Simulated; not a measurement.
# Al2B4Eu4, PBE: a self-consistent calculation at fixed positions

Program: an electronic-structure code (development build), plane waves with its own PAW datasets. The cell is a known structure type with other elements put in, at an estimated volume. It was generated, and needn't be a real material.

## Input

Lengths are in Å, energies in eV and positions fractional. Keys for the starting density, mixing and convergence are left out.

```yaml
crystal:
  lattice:
    - [6.837674, 0.0, 0.0]
    - [0.0, 6.837674, 0.0]
    - [0.0, 0.0, 4.271398]
  atoms:
    - { symbol: Al, position: [0.0, 0.0, 0.0] }
    - { symbol: Al, position: [0.5, 0.5, 0.0] }
    - { symbol: B, position: [0.376, 0.876, 0.0] }
    - { symbol: B, position: [0.124, 0.376, 0.0] }
    - { symbol: B, position: [0.624, 0.124, 0.0] }
    - { symbol: B, position: [0.876, 0.624, 0.0] }
    - { symbol: Eu, position: [0.17689, 0.67689, 0.5] }
    - { symbol: Eu, position: [0.32311, 0.17689, 0.5] }
    - { symbol: Eu, position: [0.82311, 0.32311, 0.5] }
    - { symbol: Eu, position: [0.67689, 0.82311, 0.5] }
kpoints:
  mp_grid: { grid: [3, 3, 4], shift: [0.0, 0.0, 0.5] }
magnetization:
  spin_polarized: false
scf:
  occupations: { method: fermi_dirac }
  lower_state_search: "off"
hamiltonian:
  pseudopotentials: { kind: paw }
  xc: pbe
basis:
  ecutwfc: 420
```

## Result

- Free energy: -36737.4473 eV per cell, -3673.7447 eV per atom (its zero depends on the PAW datasets)
- Energy extrapolated to zero smearing: -36735.8685 eV per cell
- Valence electrons: 86
- k-points at the start of the run: 6
- Spin: not polarised

Electrons near each atom are the smooth valence density's integral over a sphere (radii in Å: Al 1.40, B 1.15, Eu 1.40). The spheres may overlap, only waves up to 11 Å⁻¹ are summed, and the values aren't ionic charges.

| Atom | Electrons |
|---|---|
| Al 1 | 1.87 |
| Al 2 | 1.87 |
| B 3 | 2.34 |
| B 4 | 2.34 |
| B 5 | 2.34 |
| B 6 | 2.34 |
| Eu 7 | 14.73 |
| Eu 8 | 14.73 |
| Eu 9 | 14.73 |
| Eu 10 | 14.73 |

Long-wave Fourier components of the smooth valence density, as its integral over the cell times exp(-iG·r), in electrons:

| h k l | d, Å | Re | Im |
|---|---|---|---|
| 1 1 0 | 4.835 | -11.7 | 0.00 |
| 1 -1 0 | 4.835 | -11.7 | 0.00 |
| 0 0 1 | 4.271 | -38.7 | 0.00 |
| 0 2 0 | 3.419 | -24.3 | 0.00 |
| 2 0 0 | 3.419 | -24.3 | 0.00 |
| 1 1 1 | 3.201 | 6.22 | 0.00 |
| 1 1 -1 | 3.201 | 6.22 | 0.00 |
| 1 -1 1 | 3.201 | 6.22 | 0.00 |
| 1 -1 -1 | 3.201 | 6.22 | 0.00 |
| 1 2 0 | 3.058 | -23.7 | 0.00 |
| 1 -2 0 | 3.058 | 23.7 | 0.00 |
| 2 1 0 | 3.058 | 23.7 | 0.00 |
| 2 -1 0 | 3.058 | -23.7 | 0.00 |
| 0 2 1 | 2.669 | 21.1 | 0.00 |

This state isn't known to be the ground state.
